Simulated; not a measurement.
# SnRb2I6, PBE: a self-consistent calculation at fixed positions

Program: an electronic-structure code (development build), plane waves with its own PAW datasets. The cell is strained, with displaced atoms. It was generated, and needn't be a real material.

## Input

Lengths are in Å, energies in eV and positions fractional. Keys for the starting density, mixing and convergence are left out.

```yaml
crystal:
  lattice:
    - [0.003341, 5.623667, 5.626928]
    - [5.621939, 0.014126, 5.616143]
    - [5.631367, 5.62231, 0.004698]
  atoms:
    - { symbol: Sn, position: [0.017298, 0.074802, 0.996702] }
    - { symbol: Rb, position: [0.258003, 0.222142, 0.237035] }
    - { symbol: Rb, position: [0.816642, 0.711595, 0.741642] }
    - { symbol: I, position: [0.758753, 0.252294, 0.271253] }
    - { symbol: I, position: [0.193224, 0.737617, 0.271789] }
    - { symbol: I, position: [0.25991, 0.796791, 0.687419] }
    - { symbol: I, position: [0.745506, 0.196441, 0.773902] }
    - { symbol: I, position: [0.267264, 0.242805, 0.794055] }
    - { symbol: I, position: [0.785424, 0.724851, 0.26774] }
kpoints:
  mp_grid: { grid: [3, 3, 3], shift: [0.5, 0.5, 0.0] }
magnetization:
  spin_polarized: false
scf:
  occupations: { method: fermi_dirac }
  lower_state_search: "off"
hamiltonian:
  pseudopotentials: { kind: paw }
  xc: pbe
basis:
  ecutwfc: 420
```

## Result

- Free energy: -57641.0147 eV per cell, -6404.5572 eV per atom (its zero depends on the PAW datasets)
- Energy extrapolated to zero smearing: -57640.9645 eV per cell
- Valence electrons: 134
- k-points at the start of the run: 14
- Spin: not polarised

Electrons near each atom are the smooth valence density's integral over a sphere (radii in Å: Sn 1.40, Rb 1.40, I 1.40). The spheres may overlap, only waves up to 11 Å⁻¹ are summed, and the values aren't ionic charges.

| Atom | Electrons |
|---|---|
| Sn 1 | 12.46 |
| Rb 2 | 7.46 |
| Rb 3 | 7.45 |
| I 4 | 15.17 |
| I 5 | 15.16 |
| I 6 | 15.10 |
| I 7 | 15.09 |
| I 8 | 15.29 |
| I 9 | 15.10 |

Long-wave Fourier components of the smooth valence density, as the integral over the cell of the density times exp(-iG·r), in electrons:

| h k l | d, Å | Re | Im |
|---|---|---|---|
| 1 1 1 | 6.498 | 3.08 | -4.80 |
| 1 0 0 | 6.493 | 21.0 | -1.18 |
| 0 0 1 | 6.491 | 7.11 | -1.33 |
| 0 1 0 | 6.476 | 16.5 | -5.20 |
| 0 1 1 | 5.625 | 25.5 | -8.90 |
| 1 1 0 | 5.619 | 21.8 | 0.99 |
| 1 0 1 | 5.616 | 24.6 | -8.28 |
| 1 1 2 | 3.979 | -6.50 | -18.4 |
| 2 1 1 | 3.978 | -2.31 | -11.9 |
| 1 0 -1 | 3.978 | -4.90 | 7.30 |
| 1 2 1 | 3.973 | -10.6 | 14.8 |
| 1 -1 0 | 3.970 | -5.49 | -9.63 |
| 0 1 -1 | 3.967 | -5.34 | -25.2 |
| 0 1 2 | 3.393 | 18.7 | -3.98 |

This state isn't known to be the ground state.
